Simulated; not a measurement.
# BaIrAu3, HSE06 with spin-orbit coupling: a self-consistent calculation at fixed positions

Program: an electronic-structure code (development build), plane waves with its own PAW datasets. The cell is a known structure type with other elements put in, at an estimated volume. It was generated, and needn't be a real material.

## Input

Lengths are in Å, energies in eV and positions fractional. Keys for the starting density, mixing and convergence are left out.

```yaml
crystal:
  lattice:
    - [4.629909, 0.0, 0.0]
    - [0.0, 4.629909, 0.0]
    - [0.0, 0.0, 4.629909]
  atoms:
    - { symbol: Ba, position: [0.5, 0.5, 0.5] }
    - { symbol: Ir, position: [0.0, 0.0, 0.0] }
    - { symbol: Au, position: [0.0, 0.5, 0.0] }
    - { symbol: Au, position: [0.5, 0.0, 0.0] }
    - { symbol: Au, position: [0.0, 0.0, 0.5] }
kpoints:
  mp_grid: { grid: [2, 2, 2], shift: [0, 0, 0] }
magnetization:
  noncollinear: true
  spin_orbit: true
scf:
  occupations: { method: fermi_dirac, width: 0.0132 }
hamiltonian:
  pseudopotentials: { kind: paw_fr }
  xc: hse06
basis:
  ecutwfc: 420
```

## Result

The hybrid ran on the mesh above. Its free energy and density were then corrected to a 4×4×4 mesh, by adding the change that a PBE run showed between the two meshes.

- Free energy: -57393.3404 eV per cell, -11478.6681 eV per atom (its zero depends on the PAW datasets)
- Valence electrons: 84
- k-points at the start of the run: 4
- Spin: spinor wavefunctions, with every site's spin moment under 0.01 μB

Electrons near each atom are the smooth valence density's integral over a sphere (radii in Å: Ba 1.40, Ir 1.40, Au 1.40). The spheres may overlap, only waves up to 11 Å⁻¹ are summed, and the values aren't ionic charges.

| Atom | Electrons |
|---|---|
| Ba 1 | 7.42 |
| Ir 2 | 17.22 |
| Au 3 | 18.40 |
| Au 4 | 18.40 |
| Au 5 | 18.40 |

Long-wave Fourier components of the smooth valence density, as its integral over the cell times exp(-iG·r), in electrons:

| h k l | d, Å | Re | Im |
|---|---|---|---|
| 0 0 1 | 4.630 | 22.8 | 0.00 |
| 0 1 0 | 4.630 | 22.8 | 0.00 |
| 1 0 0 | 4.630 | 22.8 | 0.00 |
| 0 1 1 | 3.274 | 2.12 | 0.00 |
| 0 1 -1 | 3.274 | 2.12 | 0.00 |
| 1 0 1 | 3.274 | 2.12 | 0.00 |
| 1 0 -1 | 3.274 | 2.12 | 0.00 |
| 1 1 0 | 3.274 | 2.12 | 0.00 |
| 1 -1 0 | 3.274 | 2.12 | 0.00 |
| 1 1 1 | 2.673 | -25.4 | 0.00 |
| 1 1 -1 | 2.673 | -25.4 | 0.00 |
| 1 -1 1 | 2.673 | -25.4 | 0.00 |
| 1 -1 -1 | 2.673 | -25.4 | 0.00 |
| 0 0 2 | 2.315 | 35.4 | 0.00 |

This state isn't known to be the ground state.
